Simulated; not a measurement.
# Re8Sc4, a composed functional: a self-consistent calculation at fixed positions

Program: an electronic-structure code (development build), plane waves with its own PAW datasets. The cell is strained, with displaced atoms. It was generated, and needn't be a real material.

## Input

Lengths are in Å, energies in eV and positions fractional. Keys for the starting density, mixing and convergence are left out.

```yaml
crystal:
  lattice:
    - [5.263727, -0.01965, -0.045987]
    - [-2.64888, 4.574935, 0.019739]
    - [-0.074961, -0.006126, 8.405377]
  atoms:
    - { symbol: Re, position: [0.006113, 0.008918, 0.007107] }
    - { symbol: Re, position: [0.007429, 0.978204, 0.492874] }
    - { symbol: Sc, position: [0.348441, 0.684339, 0.056462] }
    - { symbol: Sc, position: [0.67422, 0.366515, 0.559265] }
    - { symbol: Sc, position: [0.353773, 0.691165, 0.428366] }
    - { symbol: Sc, position: [0.684911, 0.36829, 0.9381] }
    - { symbol: Re, position: [0.810282, 0.645485, 0.259937] }
    - { symbol: Re, position: [0.192233, 0.837043, 0.75047] }
    - { symbol: Re, position: [0.337519, 0.203825, 0.249944] }
    - { symbol: Re, position: [0.183185, 0.317721, 0.757361] }
    - { symbol: Re, position: [0.817421, 0.15921, 0.251697] }
    - { symbol: Re, position: [0.654729, 0.840928, 0.739475] }
kpoints:
  mp_grid: { grid: [4, 4, 2], shift: [0.0, 0.0, 0.5] }
magnetization:
  spin_polarized: false
scf:
  occupations: { method: fermi_dirac }
  lower_state_search: "off"
hamiltonian:
  pseudopotentials: { kind: paw }
  xc: { exchange: r2scan, correlation: pbe }
basis:
  ecutwfc: 500
```

## Result

- Free energy: -95594.4771 eV per cell, -7966.2064 eV per atom (its zero depends on the PAW datasets)
- Energy extrapolated to zero smearing: -95594.3571 eV per cell
- Valence electrons: 164
- k-points at the start of the run: 16
- Spin: not polarised

Electrons near each atom are the smooth valence density's integral over a sphere (radii in Å: Re 1.40, Sc 1.40). The spheres may overlap, only waves up to 11 Å⁻¹ are summed, and the values aren't ionic charges.

| Atom | Electrons |
|---|---|
| Re 1 | 13.94 |
| Re 2 | 14.02 |
| Sc 3 | 9.62 |
| Sc 4 | 9.66 |
| Sc 5 | 9.67 |
| Sc 6 | 9.60 |
| Re 7 | 14.12 |
| Re 8 | 13.98 |
| Re 9 | 14.10 |
| Re 10 | 13.93 |
| Re 11 | 13.96 |
| Re 12 | 13.96 |

Long-wave Fourier components of the smooth valence density, as its integral over the cell times exp(-iG·r), in electrons:

| h k l | d, Å | Re | Im |
|---|---|---|---|
| 0 0 1 | 8.404 | -0.93 | -1.65 |
| 1 -1 0 | 4.574 | 19.8 | -1.76 |
| 0 1 0 | 4.565 | 14.9 | 1.50 |
| 1 0 0 | 4.545 | 10.8 | 0.32 |
| 0 0 2 | 4.202 | -20.7 | 2.50 |
| 1 -1 -1 | 4.043 | 6.38 | 4.85 |
| 1 0 -1 | 4.025 | -10.3 | -1.52 |
| 0 1 -1 | 4.014 | 8.46 | -5.28 |
| 0 1 1 | 4.009 | -9.57 | -1.23 |
| 1 -1 1 | 3.994 | -7.34 | 0.74 |
| 1 0 1 | 3.971 | 11.8 | -2.30 |
| 1 -1 -2 | 3.117 | -1.10 | -3.10 |
| 1 0 -2 | 3.110 | 2.98 | -0.10 |
| 0 1 -2 | 3.094 | -0.17 | 5.83 |

This state isn't known to be the ground state.
